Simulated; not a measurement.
# Ir2Mn6N2, r2SCAN: a self-consistent calculation at fixed positions

Program: an electronic-structure code (development build), plane waves with its own PAW datasets. The cell is strained, with displaced atoms. It was generated, and needn't be a real material.

## Input

Lengths are in Å, energies in eV and positions fractional. Keys for the starting density, mixing and convergence are left out.

```yaml
crystal:
  lattice:
    - [7.766631, 0.016249, -0.013024]
    - [0.008125, 3.874135, -0.003502]
    - [-0.006512, -0.003502, 3.888417]
  atoms:
    - { symbol: Ir, position: [0.004129, 0.023062, 0.00536] }
    - { symbol: Ir, position: [0.500423, 0.989645, 0.010836] }
    - { symbol: Mn, position: [0.994615, 0.451928, 0.486946] }
    - { symbol: Mn, position: [0.474458, 0.486257, 0.513694] }
    - { symbol: Mn, position: [0.26038, 0.993243, 0.494023] }
    - { symbol: Mn, position: [0.739266, 0.017827, 0.472321] }
    - { symbol: Mn, position: [0.237075, 0.506345, 0.028739] }
    - { symbol: Mn, position: [0.743381, 0.491164, 0.978085] }
    - { symbol: "N", position: [0.256263, 0.482561, 0.447651] }
    - { symbol: "N", position: [0.761329, 0.515772, 0.524009] }
kpoints:
  mp_grid: { grid: [3, 5, 5], shift: [0.5, 0.5, 0.5] }
magnetization:
  spin_polarized: false
scf:
  occupations: { method: fermi_dirac }
  lower_state_search: "off"
hamiltonian:
  pseudopotentials: { kind: paw }
  xc: r2scan
basis:
  ecutwfc: 500
```

## Result

- Free energy: -48087.8246 eV per cell, -4808.7825 eV per atom (its zero depends on the PAW datasets)
- Energy extrapolated to zero smearing: -48087.5905 eV per cell
- Valence electrons: 134
- k-points at the start of the run: 38
- Spin: not polarised

Electrons near each atom are the smooth valence density's integral over a sphere (radii in Å: Ir 1.40, Mn 1.40, N 1.02). The spheres may overlap, only waves up to 11 Å⁻¹ are summed, and the values aren't ionic charges.

| Atom | Electrons |
|---|---|
| Ir 1 | 15.96 |
| Ir 2 | 15.96 |
| Mn 3 | 15.20 |
| Mn 4 | 15.36 |
| Mn 5 | 15.15 |
| Mn 6 | 15.04 |
| Mn 7 | 15.58 |
| Mn 8 | 15.17 |
| N 9 | 5.53 |
| N 10 | 5.22 |

Long-wave Fourier components of the smooth valence density, as its integral over the cell times exp(-iG·r), in electrons:

| h k l | d, Å | Re | Im |
|---|---|---|---|
| 1 0 0 | 7.766 | -1.00 | -2.11 |
| 0 0 1 | 3.888 | -6.81 | -4.91 |
| 2 0 0 | 3.883 | -7.19 | 1.79 |
| 0 1 0 | 3.874 | -6.57 | -6.62 |
| 1 0 -1 | 3.482 | 5.34 | 2.78 |
| 1 1 0 | 3.473 | 0.16 | -3.54 |
| 1 0 1 | 3.472 | -1.96 | -0.21 |
| 1 -1 0 | 3.461 | -3.80 | 5.73 |
| 2 0 -1 | 2.752 | 5.61 | -9.47 |
| 2 1 0 | 2.748 | 5.66 | -6.22 |
| 0 1 -1 | 2.747 | 4.51 | 5.68 |
| 2 0 1 | 2.743 | 4.40 | -5.30 |
| 0 1 1 | 2.742 | 3.78 | 1.48 |
| 2 -1 0 | 2.737 | 5.19 | 0.98 |

This state isn't known to be the ground state.
